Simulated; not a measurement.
# Tb4Cd4, PBE +U: a self-consistent calculation at fixed positions

Program: an electronic-structure code (development build), plane waves with its own PAW datasets. The cell is strained, with displaced atoms. It was generated, and needn't be a real material.

## Input

Lengths are in Å, energies in eV and positions fractional. Keys for the starting density, mixing and convergence are left out.

```yaml
crystal:
  lattice:
    - [7.569107, 0.062641, 0.260343]
    - [0.062641, 7.177832, 0.204862]
    - [0.130171, 0.102431, 3.735134]
  atoms:
    - { symbol: Tb, position: [0.958663, 0.011176, 0.040478] }
    - { symbol: Tb, position: [0.033721, 0.482759, 0.976344] }
    - { symbol: Tb, position: [0.507097, 0.980412, 0.001423] }
    - { symbol: Tb, position: [0.46805, 0.455863, 0.023698] }
    - { symbol: Cd, position: [0.232958, 0.28218, 0.480244] }
    - { symbol: Cd, position: [0.266038, 0.693924, 0.515463] }
    - { symbol: Cd, position: [0.725573, 0.269992, 0.556309] }
    - { symbol: Cd, position: [0.776519, 0.758227, 0.483764] }
kpoints:
  mp_grid: { grid: [3, 3, 5], shift: [0.5, 0.5, 0.5] }
magnetization:
  spin_polarized: true
scf:
  occupations: { method: fermi_dirac }
hamiltonian:
  pseudopotentials: { kind: paw }
  xc: pbe
  hubbard:
    projectors: all-electron-ortho-atomic
    sites: [{ species: Tb, l: f, u_eff: 3.37 }]
basis:
  ecutwfc: 420
```

## Result

- Free energy: -72791.4915 eV per cell, -9098.9364 eV per atom (its zero depends on the PAW datasets)
- Energy extrapolated to zero smearing: -72791.3865 eV per cell
- Valence electrons: 156
- k-points at the start of the run: 23
- Spin: collinear
- Total spin moment of the cell: about 26.0 μB

Electrons near each atom are the smooth valence density's integral over a sphere (radii in Å: Tb 1.40, Cd 1.40). The spheres may overlap, only waves up to 11 Å⁻¹ are summed, and the values aren't ionic charges. The spin moments are the program's own, from other spheres that don't overlap.

| Atom | Electrons | Spin moment, μB |
|---|---|---|
| Tb 1 | 16.73 | 6.14 |
| Tb 2 | 16.85 | 6.12 |
| Tb 3 | 16.68 | 6.25 |
| Tb 4 | 16.88 | 6.13 |
| Cd 5 | 19.05 | 0.01 |
| Cd 6 | 18.92 | 0.00 |
| Cd 7 | 18.89 | 0.02 |
| Cd 8 | 18.86 | 0.01 |

Long-wave Fourier components of the smooth valence density, as its integral over the cell times exp(-iG·r), in electrons:

| h k l | d, Å | Re | Im |
|---|---|---|---|
| 1 0 0 | 7.555 | -0.25 | -2.13 |
| 0 1 0 | 7.169 | -10.9 | -6.26 |
| 1 1 0 | 5.237 | -1.96 | 20.8 |
| 1 -1 0 | 5.164 | 1.62 | 17.4 |
| 2 0 0 | 3.777 | -9.84 | 5.38 |
| 0 0 1 | 3.724 | -7.46 | -0.14 |
| 0 2 0 | 3.584 | -5.55 | 12.5 |
| 1 0 1 | 3.435 | -4.33 | -1.10 |
| 0 1 1 | 3.382 | 11.9 | -8.55 |
| 2 1 0 | 3.361 | -4.00 | 2.83 |
| 2 -1 0 | 3.323 | 22.8 | 8.86 |
| 1 2 0 | 3.256 | -5.62 | -11.8 |
| 1 0 -1 | 3.253 | 1.79 | 0.22 |
| 0 1 -1 | 3.233 | 6.00 | -0.29 |

This state isn't known to be the ground state. An open f shell has many self-consistent states, and a run often ends in a higher one.
